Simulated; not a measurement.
# Sr2Ti3Se2O2, a composed functional: a self-consistent calculation at fixed positions

Program: an electronic-structure code (development build), plane waves with its own PAW datasets. The cell is a known structure type with other elements put in, at an estimated volume. It was generated, and needn't be a real material.

## Input

Lengths are in Å, energies in eV and positions fractional. Keys for the starting density, mixing and convergence are left out.

```yaml
crystal:
  lattice:
    - [0.0, 4.05449559, 0.0]
    - [4.05449559, 0.0, 0.0]
    - [2.02724779, 2.02724779, -9.42127082]
  atoms:
    - { symbol: Sr, position: [0.5921, 0.5921, 0.8158] }
    - { symbol: Sr, position: [0.4079, 0.4079, 0.1842] }
    - { symbol: Ti, position: [0.0, 0.0, 0.0] }
    - { symbol: Se, position: [0.171, 0.171, 0.658] }
    - { symbol: Se, position: [0.829, 0.829, 0.342] }
    - { symbol: Ti, position: [0.25, 0.75, 0.5] }
    - { symbol: Ti, position: [0.75, 0.25, 0.5] }
    - { symbol: O, position: [0.0, 0.5, 0.0] }
    - { symbol: O, position: [0.5, 0.0, 0.0] }
kpoints:
  mp_grid: { grid: [5, 5, 2], shift: [0.0, 0.0, 0.0] }
magnetization:
  spin_polarized: false
scf:
  occupations: { method: methfessel_paxton, width: 0.0215 }
  lower_state_search: "off"
hamiltonian:
  pseudopotentials: { kind: paw }
  xc: { exchange: { rpw86: 0.78, slater: 0.22 }, correlation: pbesol }
basis:
  ecutwfc: 420
```

## Result

- Free energy: -26706.9452 eV per cell, -2967.4384 eV per atom (its zero depends on the PAW datasets)
- Energy extrapolated to zero smearing: -26706.9452 eV per cell
- Valence electrons: 100
- k-points at the start of the run: 18
- Spin: not polarised

Electrons near each atom are the smooth valence density's integral over a sphere (radii in Å: Sr 1.40, Ti 1.40, Se 1.40, O 0.95). The spheres may overlap, only waves up to 11 Å⁻¹ are summed, and the values aren't ionic charges.

| Atom | Electrons |
|---|---|
| Sr 1 | 8.15 |
| Sr 2 | 8.15 |
| Ti 3 | 11.35 |
| Se 4 | 15.34 |
| Se 5 | 15.34 |
| Ti 6 | 11.24 |
| Ti 7 | 11.24 |
| O 8 | 5.70 |
| O 9 | 5.70 |

Long-wave Fourier components of the smooth valence density, as its integral over the cell times exp(-iG·r), in electrons:

| h k l | d, Å | Re | Im |
|---|---|---|---|
| 0 0 1 | 9.421 | -9.15 | 0.00 |
| 0 0 2 | 4.711 | 19.4 | 0.00 |
| 0 1 0 | 3.964 | 10.5 | 0.00 |
| 0 1 1 | 3.964 | 10.5 | 0.00 |
| 1 0 0 | 3.964 | 10.5 | 0.00 |
| 1 0 1 | 3.964 | 10.5 | 0.00 |
| 0 1 2 | 3.406 | -13.6 | 0.00 |
| 0 1 -1 | 3.406 | -13.6 | 0.00 |
| 1 0 2 | 3.406 | -13.6 | 0.00 |
| 1 0 -1 | 3.406 | -13.6 | 0.00 |
| 0 0 3 | 3.140 | 14.3 | 0.00 |
| 1 1 1 | 2.867 | 14.3 | 0.00 |
| 1 -1 0 | 2.867 | 14.2 | 0.00 |
| 0 1 3 | 2.760 | 27.3 | 0.00 |

This state isn't known to be the ground state.
